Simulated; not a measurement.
# OsCl4, r2SCAN: a self-consistent calculation at fixed positions

Program: an electronic-structure code (development build), plane waves with its own PAW datasets. The system is an isolated atom, molecule or cluster in a periodic box.

## Input

Lengths are in Å, energies in eV and positions fractional. Keys for the starting density, mixing and convergence are left out.

```yaml
crystal:
  lattice:
    - [15.458631, 0.0, 0.0]
    - [0.0, 15.705917, 0.0]
    - [0.0, 0.0, 15.081141]
  atoms:
    - { symbol: Os, position: [0.468206902, 0.51315651, 0.454807651] }
    - { symbol: Cl, position: [0.428418043, 0.36553482, 0.380678074] }
    - { symbol: Cl, position: [0.371382139, 0.63446518, 0.387338199] }
    - { symbol: Cl, position: [0.628617861, 0.548270962, 0.419517685] }
    - { symbol: Cl, position: [0.443138312, 0.50524833, 0.619321926] }
kpoints:
  mp_grid: { grid: [1, 1, 1], shift: [0.0, 0.0, 0.0] }
magnetization:
  spin_polarized: false
scf:
  occupations: { method: fermi_dirac, width: 0.0859 }
  lower_state_search: "off"
hamiltonian:
  pseudopotentials: { kind: paw }
  xc: r2scan
basis:
  ecutwfc: 500
```

## Result

- Free energy: -15729.0905 eV per cell, -3145.8181 eV per atom (its zero depends on the PAW datasets)
- Energy extrapolated to zero smearing: -15729.0772 eV per cell
- Valence electrons: 44
- k-points at the start of the run: 1
- Spin: not polarised

Electrons near each atom are the smooth valence density's integral over a sphere (radii in Å: Os 1.40, Cl 1.28). The spheres may overlap, only waves up to 11 Å⁻¹ are summed, and the values aren't ionic charges.

| Atom | Electrons |
|---|---|
| Os 1 | 13.99 |
| Cl 2 | 6.01 |
| Cl 3 | 6.01 |
| Cl 4 | 6.02 |
| Cl 5 | 6.04 |

Long-wave Fourier components of the smooth valence density, as its integral over the cell times exp(-iG·r), in electrons:

| h k l | d, Å | Re | Im |
|---|---|---|---|
| 0 1 0 | 15.706 | -37.9 | 3.54 |
| 1 0 0 | 15.459 | -37.2 | -8.43 |
| 0 0 1 | 15.081 | -36.0 | -12.1 |
| 1 1 0 | 11.017 | 32.7 | 4.07 |
| 1 -1 0 | 11.017 | 32.0 | 7.59 |
| 0 1 1 | 10.878 | 32.4 | 5.43 |
| 0 1 -1 | 10.878 | 30.4 | -11.9 |
| 1 0 1 | 10.795 | 28.5 | 15.3 |
| 1 0 -1 | 10.795 | 32.6 | -3.07 |
| 1 1 1 | 8.896 | -26.8 | -9.18 |
| 1 1 -1 | 8.896 | -27.5 | 4.26 |
| 1 -1 1 | 8.896 | -26.3 | -12.4 |
| 1 -1 -1 | 8.896 | -27.3 | 0.29 |
| 0 2 0 | 7.853 | 24.1 | -6.36 |

This state isn't known to be the ground state.
